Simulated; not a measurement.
# Sr2N4H8, PBE: a self-consistent calculation at fixed positions

Program: an electronic-structure code (development build), plane waves with its own PAW datasets. The cell is a slab in vacuum. It was generated, and needn't be a real material.

## Input

Lengths are in Å, energies in eV and positions fractional. Keys for the starting density, mixing and convergence are left out.

```yaml
crystal:
  lattice:
    - [6.536232, 0.0, 0.0]
    - [2.214496, -5.038507, 0.0]
    - [0.0, 0.0, 20.74891705]
  atoms:
    - { symbol: Sr, position: [0.347409, 0.815404, 0.59034007] }
    - { symbol: Sr, position: [0.751907, 0.113104, 0.53301714] }
    - { symbol: "N", position: [0.566136, 0.217928, 0.40965994] }
    - { symbol: "N", position: [0.369131, 0.306463, 0.58829361] }
    - { symbol: "N", position: [0.139165, 0.942881, 0.47300864] }
    - { symbol: "N", position: [0.750796, 0.609713, 0.53452746] }
    - { symbol: H, position: [0.899102, 0.564958, 0.56024142] }
    - { symbol: H, position: [0.212984, 0.731639, 0.46373501] }
    - { symbol: H, position: [0.768746, 0.606822, 0.47888077] }
    - { symbol: H, position: [0.248815, 0.029097, 0.46298965] }
    - { symbol: H, position: [0.205834, 0.414329, 0.56684093] }
    - { symbol: H, position: [0.490253, 0.112688, 0.42851204] }
    - { symbol: H, position: [0.943854, 0.526367, 0.41131737] }
    - { symbol: H, position: [0.485036, 0.418793, 0.42310004] }
kpoints:
  mp_grid: { grid: [3, 4, 1], shift: [0.5, 0.5, 0.0] }
magnetization:
  spin_polarized: false
scf:
  occupations: { method: fermi_dirac, width: 0.0179 }
  lower_state_search: "off"
hamiltonian:
  pseudopotentials: { kind: paw }
  xc: pbe
efield:
  axis: 3
  dipole_correction: true
basis:
  ecutwfc: 420
```

## Result

- Free energy: -8749.7758 eV per cell, -624.9840 eV per atom (its zero depends on the PAW datasets)
- Energy extrapolated to zero smearing: -8749.7670 eV per cell
- Valence electrons: 48
- k-points at the start of the run: 6
- Spin: not polarised

Electrons near each atom are the smooth valence density's integral over a sphere (radii in Å: Sr 1.40, N 1.02, H 0.66). The spheres may overlap, only waves up to 11 Å⁻¹ are summed, and the values aren't ionic charges.

| Atom | Electrons |
|---|---|
| Sr 1 | 8.01 |
| Sr 2 | 8.04 |
| N 3 | 5.04 |
| N 4 | 4.78 |
| N 5 | 5.08 |
| N 6 | 5.06 |
| H 7 | 0.92 |
| H 8 | 0.85 |
| H 9 | 0.73 |
| H 10 | 0.94 |
| H 11 | 0.86 |
| H 12 | 1.04 |
| H 13 | 0.44 |
| H 14 | 0.90 |

Long-wave Fourier components of the smooth valence density, as its integral over the cell times exp(-iG·r), in electrons:

| h k l | d, Å | Re | Im |
|---|---|---|---|
| 0 0 1 | 20.749 | -43.3 | 6.05 |
| 0 0 2 | 10.374 | 31.0 | -10.1 |
| 0 0 3 | 6.916 | -15.5 | 11.3 |
| 1 0 0 | 5.984 | -8.55 | -0.06 |
| 1 0 1 | 5.750 | 9.76 | -2.81 |
| 1 0 -1 | 5.750 | 3.52 | 0.88 |
| 0 0 4 | 5.187 | 1.69 | -9.84 |
| 1 0 2 | 5.183 | -5.87 | 6.55 |
| 1 0 -2 | 5.183 | 2.43 | 0.50 |
| 0 1 0 | 5.038 | 6.03 | -2.43 |
| 1 1 0 | 4.961 | 6.18 | 2.30 |
| 0 1 1 | 4.896 | -8.69 | 1.40 |
| 0 1 -1 | 4.896 | -2.86 | 2.41 |
| 1 1 1 | 4.825 | -3.23 | -2.06 |

This state isn't known to be the ground state.
